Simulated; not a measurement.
# ReB6K, PBE with spin-orbit coupling: a self-consistent calculation at fixed positions

Program: an electronic-structure code (development build), plane waves with its own PAW datasets. The cell is a crystal's, with a point defect. It was generated, and needn't be a real material.

## Input

Lengths are in Å, energies in eV and positions fractional. Keys for the starting density, mixing and convergence are left out.

```yaml
crystal:
  lattice:
    - [0.170269, 3.96678, 4.033537]
    - [4.011763, 0.153072, 4.050735]
    - [4.149056, 4.121271, 0.015778]
  atoms:
    - { symbol: Re, position: [0.974205, 0.993023, 0.003931], spin: 2, spin_axis: [0.70948, 0.70472, 0.0027] }
    - { symbol: B, position: [0.789658, 0.209083, 0.250445] }
    - { symbol: B, position: [0.232235, 0.787548, 0.228935] }
    - { symbol: B, position: [0.199322, 0.743133, 0.799255] }
    - { symbol: B, position: [0.780277, 0.230393, 0.748037] }
    - { symbol: B, position: [0.21452, 0.219459, 0.771123] }
    - { symbol: B, position: [0.730959, 0.761966, 0.24883] }
    - { symbol: K, position: [0.758125, 0.743903, 0.75989] }
kpoints:
  mp_grid: { grid: [4, 4, 4], shift: [0.5, 0.5, 0.5] }
magnetization:
  noncollinear: true
  spin_orbit: true
scf:
  occupations: { method: fermi_dirac }
hamiltonian:
  pseudopotentials: { kind: paw_fr }
  xc: pbe
basis:
  ecutwfc: 420
```

## Result

- Free energy: -13348.1375 eV per cell, -1668.5172 eV per atom (its zero depends on the PAW datasets)
- Energy extrapolated to zero smearing: -13348.0947 eV per cell
- Valence electrons: 42
- k-points at the start of the run: 64
- Spin: spinor wavefunctions, with every site's spin moment under 0.01 μB

Electrons near each atom are the smooth valence density's integral over a sphere (radii in Å: Re 1.40, B 1.15, K 1.40). The spheres may overlap, only waves up to 11 Å⁻¹ are summed, and the values aren't ionic charges.

| Atom | Electrons |
|---|---|
| Re 1 | 15.60 |
| B 2 | 2.61 |
| B 3 | 2.52 |
| B 4 | 2.77 |
| B 5 | 2.81 |
| B 6 | 2.64 |
| B 7 | 2.52 |
| K 8 | 8.08 |

Long-wave Fourier components of the smooth valence density, as its integral over the cell times exp(-iG·r), in electrons:

| h k l | d, Å | Re | Im |
|---|---|---|---|
| 1 1 1 | 4.747 | 11.4 | -4.63 |
| 0 0 1 | 4.723 | 13.1 | 6.47 |
| 0 1 0 | 4.508 | 12.7 | 7.20 |
| 1 0 0 | 4.482 | 13.4 | 8.55 |
| 1 1 0 | 4.034 | 8.01 | 1.80 |
| 0 1 1 | 3.986 | 8.17 | 0.45 |
| 1 0 1 | 3.959 | 7.98 | 2.05 |
| 1 1 2 | 2.924 | 10.7 | 1.09 |
| 1 2 1 | 2.847 | 10.5 | 0.52 |
| 0 1 -1 | 2.827 | 10.5 | 1.71 |
| 2 1 1 | 2.824 | 10.1 | 1.63 |
| 1 0 -1 | 2.824 | 10.6 | 0.31 |
| 1 -1 0 | 2.706 | 10.3 | 0.90 |
| 1 2 2 | 2.463 | 6.42 | 5.33 |

This state isn't known to be the ground state.
